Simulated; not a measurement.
# TeSc, r2SCAN: a self-consistent calculation at fixed positions

Program: an electronic-structure code (development build), plane waves with its own PAW datasets. The cell is a known structure type with other elements put in, then strained and with its atoms displaced. It was generated, and needn't be a real material.

## Input

Lengths are in Å, energies in eV and positions fractional. Keys for the starting density, mixing and convergence are left out.

```yaml
crystal:
  lattice:
    - [-0.034448, 2.789913, 2.811869]
    - [2.841119, 0.022751, 2.75467]
    - [2.841899, 2.733494, 0.021971]
  atoms:
    - { symbol: Te, position: [0.467368, 0.509966, 0.534279] }
    - { symbol: Sc, position: [0.979377, 0.110624, 0.972054] }
kpoints:
  mp_grid: { grid: [6, 6, 6], shift: [0.0, 0.5, 0.0] }
magnetization:
  spin_polarized: false
scf:
  occupations: { method: fermi_dirac }
  lower_state_search: "off"
hamiltonian:
  pseudopotentials: { kind: paw }
  xc: r2scan
basis:
  ecutwfc: 500
```

## Result

- Free energy: -9137.0188 eV per cell, -4568.5094 eV per atom (its zero depends on the PAW datasets)
- Energy extrapolated to zero smearing: -9136.9975 eV per cell
- Valence electrons: 27
- k-points at the start of the run: 108
- Spin: not polarised

Electrons near each atom are the smooth valence density's integral over a sphere (radii in Å: Te 1.40, Sc 1.40). The spheres may overlap, only waves up to 11 Å⁻¹ are summed, and the values aren't ionic charges.

| Atom | Electrons |
|---|---|
| Te 1 | 14.53 |
| Sc 2 | 9.84 |

Long-wave Fourier components of the smooth valence density, as the integral over the cell of the density times exp(-iG·r), in electrons:

| h k l | d, Å | Re | Im |
|---|---|---|---|
| 1 0 0 | 3.282 | -3.21 | -1.20 |
| 1 1 1 | 3.230 | -3.80 | -1.86 |
| 0 0 1 | 3.193 | -3.15 | 3.33 |
| 0 1 0 | 3.192 | -4.83 | -3.71 |
| 0 1 1 | 2.858 | 14.0 | -5.51 |
| 1 1 0 | 2.771 | 13.6 | -1.95 |
| 1 0 1 | 2.749 | 14.2 | 1.68 |
| 1 0 -1 | 2.002 | 9.53 | 2.26 |
| 1 -1 0 | 1.993 | 8.52 | 4.57 |
| 2 1 1 | 1.980 | 9.67 | -0.25 |
| 1 2 1 | 1.978 | 7.72 | -4.35 |
| 1 1 2 | 1.970 | 9.53 | -2.52 |
| 0 1 -1 | 1.925 | 8.08 | -2.08 |
| 1 -1 -1 | 1.729 | -1.62 | -0.27 |

This state isn't known to be the ground state.
